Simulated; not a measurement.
# Al6Hf2B8, r2SCAN: a self-consistent calculation at fixed positions

Program: an electronic-structure code (development build), plane waves with its own PAW datasets. The cell is a known structure type with other elements put in, then strained and with its atoms displaced. It was generated, and needn't be a real material.

## Input

Lengths are in Å, energies in eV and positions fractional. Keys for the starting density, mixing and convergence are left out.

```yaml
crystal:
  lattice:
    - [7.563658, 0.098013, 0.094373]
    - [-3.696947, 6.41728, -0.064873]
    - [0.043598, -0.009435, 3.633934]
  atoms:
    - { symbol: Al, position: [0.084809, 0.330525, 0.253611] }
    - { symbol: Al, position: [0.751809, 0.08827, 0.731171] }
    - { symbol: Al, position: [0.665943, 0.744674, 0.2287] }
    - { symbol: Al, position: [0.917361, 0.652339, 0.737409] }
    - { symbol: Al, position: [0.258266, 0.916591, 0.227202] }
    - { symbol: Al, position: [0.321816, 0.262491, 0.749229] }
    - { symbol: Hf, position: [0.333298, 0.659592, 0.739211] }
    - { symbol: Hf, position: [0.658612, 0.328164, 0.265601] }
    - { symbol: B, position: [0.008419, 0.01139, 0.008209] }
    - { symbol: B, position: [0.00737, 0.004342, 0.525897] }
    - { symbol: B, position: [0.39914, 0.439098, 0.259981] }
    - { symbol: B, position: [0.949008, 0.391105, 0.765099] }
    - { symbol: B, position: [0.558546, 0.945061, 0.24646] }
    - { symbol: B, position: [0.614723, 0.559744, 0.7399] }
    - { symbol: B, position: [0.034101, 0.600772, 0.247242] }
    - { symbol: B, position: [0.426955, 0.033292, 0.752609] }
kpoints:
  mp_grid: { grid: [3, 3, 5], shift: [0.0, 0.0, 0.5] }
magnetization:
  spin_polarized: false
scf:
  occupations: { method: fermi_dirac }
  lower_state_search: "off"
hamiltonian:
  pseudopotentials: { kind: paw }
  xc: r2scan
basis:
  ecutwfc: 500
```

## Result

- Free energy: -35958.5964 eV per cell, -2247.4123 eV per atom (its zero depends on the PAW datasets)
- Energy extrapolated to zero smearing: -35958.5359 eV per cell
- Valence electrons: 94
- k-points at the start of the run: 23
- Spin: not polarised

Electrons near each atom are the smooth valence density's integral over a sphere (radii in Å: Al 1.40, Hf 1.40, B 1.15). The spheres may overlap, only waves up to 11 Å⁻¹ are summed, and the values aren't ionic charges.

| Atom | Electrons |
|---|---|
| Al 1 | 2.73 |
| Al 2 | 2.69 |
| Al 3 | 2.73 |
| Al 4 | 2.84 |
| Al 5 | 2.74 |
| Al 6 | 2.75 |
| Hf 7 | 24.14 |
| Hf 8 | 24.14 |
| B 9 | 2.91 |
| B 10 | 2.90 |
| B 11 | 3.04 |
| B 12 | 3.03 |
| B 13 | 2.98 |
| B 14 | 3.00 |
| B 15 | 2.98 |
| B 16 | 2.93 |

Long-wave Fourier components of the smooth valence density, as its integral over the cell times exp(-iG·r), in electrons:

| h k l | d, Å | Re | Im |
|---|---|---|---|
| 1 0 0 | 6.602 | -21.6 | -0.76 |
| 0 1 0 | 6.465 | -21.4 | -1.13 |
| 1 -1 0 | 6.453 | -19.4 | 0.30 |
| 1 1 0 | 3.787 | 36.5 | 1.27 |
| 2 -1 0 | 3.780 | 36.6 | 0.04 |
| 1 -2 0 | 3.703 | 36.0 | -1.16 |
| 0 0 1 | 3.633 | -3.13 | 0.27 |
| 2 0 0 | 3.301 | -9.76 | -0.69 |
| 0 2 0 | 3.232 | -10.5 | -1.26 |
| 2 -2 0 | 3.227 | -12.9 | 0.70 |
| 1 0 1 | 3.208 | 30.2 | 0.63 |
| 1 -1 1 | 3.199 | -28.2 | 0.95 |
| 0 1 -1 | 3.175 | 30.2 | 1.60 |
| 0 1 1 | 3.159 | -26.7 | -0.51 |

This state isn't known to be the ground state.
